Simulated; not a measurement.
# Os2O4, PBE +U: a self-consistent calculation at fixed positions

Program: an electronic-structure code (development build), plane waves with its own PAW datasets. The cell is a known structure type with other elements put in, at an estimated volume. It was generated, and needn't be a real material.

## Input

Lengths are in Å, energies in eV and positions fractional. Keys for the starting density, mixing and convergence are left out.

```yaml
crystal:
  lattice:
    - [4.6016386, 0.0, 0.0]
    - [0.0, 4.6016386, 0.0]
    - [0.0, 0.0, 3.02489485]
  atoms:
    - { symbol: Os, position: [0.0, 0.0, 0.0], spin: 4.0 }
    - { symbol: Os, position: [0.5, 0.5, 0.5], spin: 4.0 }
    - { symbol: O, position: [0.304, 0.304, 0.0] }
    - { symbol: O, position: [0.696, 0.696, 0.0] }
    - { symbol: O, position: [0.804, 0.196, 0.5] }
    - { symbol: O, position: [0.196, 0.804, 0.5] }
kpoints:
  mp_grid: { grid: [4, 4, 6], shift: [0.5, 0.5, 0.0] }
magnetization:
  spin_polarized: true
scf:
  occupations: { method: gaussian, width: 0.0195 }
hamiltonian:
  pseudopotentials: { kind: paw }
  xc: pbe
  hubbard:
    projectors: all-electron-ortho-atomic
    sites: [{ species: Os, l: d, u_eff: 1.08 }]
basis:
  ecutwfc: 420
```

## Result

- Free energy: -25031.9444 eV per cell, -4171.9907 eV per atom (its zero depends on the PAW datasets)
- Energy extrapolated to zero smearing: -25031.9439 eV per cell
- Valence electrons: 56
- k-points at the start of the run: 12
- Spin: collinear
- Total spin moment of the cell: about 0.2 μB

Electrons near each atom are the smooth valence density's integral over a sphere (radii in Å: Os 1.40, O 0.95). The spheres may overlap, only waves up to 11 Å⁻¹ are summed, and the values aren't ionic charges. The spin moments are the program's own, from other spheres that don't overlap.

| Atom | Electrons | Spin moment, μB |
|---|---|---|
| Os 1 | 15.55 | 0.06 |
| Os 2 | 15.55 | 0.06 |
| O 3 | 5.80 | 0.01 |
| O 4 | 5.80 | 0.01 |
| O 5 | 5.80 | 0.01 |
| O 6 | 5.80 | 0.01 |

Long-wave Fourier components of the smooth valence density, as its integral over the cell times exp(-iG·r), in electrons:

| h k l | d, Å | Re | Im |
|---|---|---|---|
| 1 1 0 | 3.254 | 21.3 | 0.00 |
| 1 -1 0 | 3.254 | 21.3 | 0.00 |
| 0 1 1 | 2.528 | 9.62 | 0.00 |
| 0 1 -1 | 2.528 | 9.62 | 0.00 |
| 1 0 1 | 2.528 | 9.62 | 0.00 |
| 1 0 -1 | 2.528 | 9.62 | 0.00 |
| 0 2 0 | 2.301 | 2.05 | 0.00 |
| 2 0 0 | 2.301 | 2.05 | 0.00 |
| 1 1 1 | 2.215 | -12.0 | 0.00 |
| 1 1 -1 | 2.215 | -12.0 | 0.00 |
| 1 -1 1 | 2.215 | 12.0 | 0.00 |
| 1 -1 -1 | 2.215 | 12.0 | 0.00 |
| 1 2 0 | 2.058 | 7.48 | 0.00 |
| 1 -2 0 | 2.058 | -7.48 | 0.00 |

This state isn't known to be the ground state.
